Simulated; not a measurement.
# YRu2Si2, a composed functional: a self-consistent calculation at fixed positions

Program: an electronic-structure code (development build), plane waves with its own PAW datasets. The cell is strained, with displaced atoms. It was generated, and needn't be a real material.

## Input

Lengths are in Å, energies in eV and positions fractional. Keys for the starting density, mixing and convergence are left out.

```yaml
crystal:
  lattice:
    - [-0.008034, 4.20742, -0.003263]
    - [4.216588, -0.008034, 0.003558]
    - [2.100193, 2.103437, -4.802179]
  atoms:
    - { symbol: "Y", position: [0.993689, 0.973445, 0.010211], spin: 0.0 }
    - { symbol: Ru, position: [0.79521, 0.242221, 0.492066], spin: 2.0 }
    - { symbol: Ru, position: [0.269042, 0.779647, 0.494764], spin: 2.0 }
    - { symbol: Si, position: [0.383697, 0.35956, 0.254937], spin: 0.0 }
    - { symbol: Si, position: [0.626764, 0.644904, 0.762603], spin: 0.0 }
kpoints:
  mp_grid: { grid: [3, 3, 2], shift: [0, 0, 0] }
magnetization:
  spin_polarized: true
scf:
  occupations: { method: fermi_dirac, width: 0.0524 }
hamiltonian:
  pseudopotentials: { kind: paw }
  xc:
    exchange: pbe
    correlation: pbe
    exx: { coeff: 0.253, omega: 0.283 }
basis:
  ecutwfc: 420
```

## Result

The hybrid ran on the mesh above. Its free energy and density were then corrected to a 5×5×4 mesh, by adding the change that a PBE run showed between the two meshes.

- Free energy: -16888.9407 eV per cell, -3377.7881 eV per atom (its zero depends on the PAW datasets)
- Valence electrons: 51
- k-points at the start of the run: 10
- Spin: collinear, with every site's spin moment under 0.01 μB

Electrons near each atom are the smooth valence density's integral over a sphere (radii in Å: Y 1.40, Ru 1.40, Si 1.40). The spheres may overlap, only waves up to 11 Å⁻¹ are summed, and the values aren't ionic charges.

| Atom | Electrons |
|---|---|
| Y 1 | 8.78 |
| Ru 2 | 15.43 |
| Ru 3 | 15.42 |
| Si 4 | 4.06 |
| Si 5 | 3.79 |

Long-wave Fourier components of the smooth valence density, as its integral over the cell times exp(-iG·r), in electrons:

| h k l | d, Å | Re | Im |
|---|---|---|---|
| 0 0 1 | 4.802 | -18.2 | -1.61 |
| 0 1 0 | 3.863 | 7.04 | 0.96 |
| 0 1 1 | 3.858 | 0.70 | 0.99 |
| 1 0 1 | 3.856 | 2.33 | 0.36 |
| 1 0 0 | 3.852 | 5.88 | -0.03 |
| 1 -1 0 | 2.984 | -11.5 | 1.84 |
| 1 1 1 | 2.973 | -11.5 | 4.94 |
| 0 1 -1 | 2.552 | 3.23 | 1.20 |
| 1 0 2 | 2.550 | 6.06 | -0.60 |
| 0 1 2 | 2.548 | 7.08 | 0.12 |
| 1 0 -1 | 2.546 | 3.54 | 0.81 |
| 1 -1 1 | 2.537 | 19.8 | -2.25 |
| 1 -1 -1 | 2.532 | 19.9 | -3.01 |
| 1 1 0 | 2.528 | 19.4 | -3.46 |

This state isn't known to be the ground state.
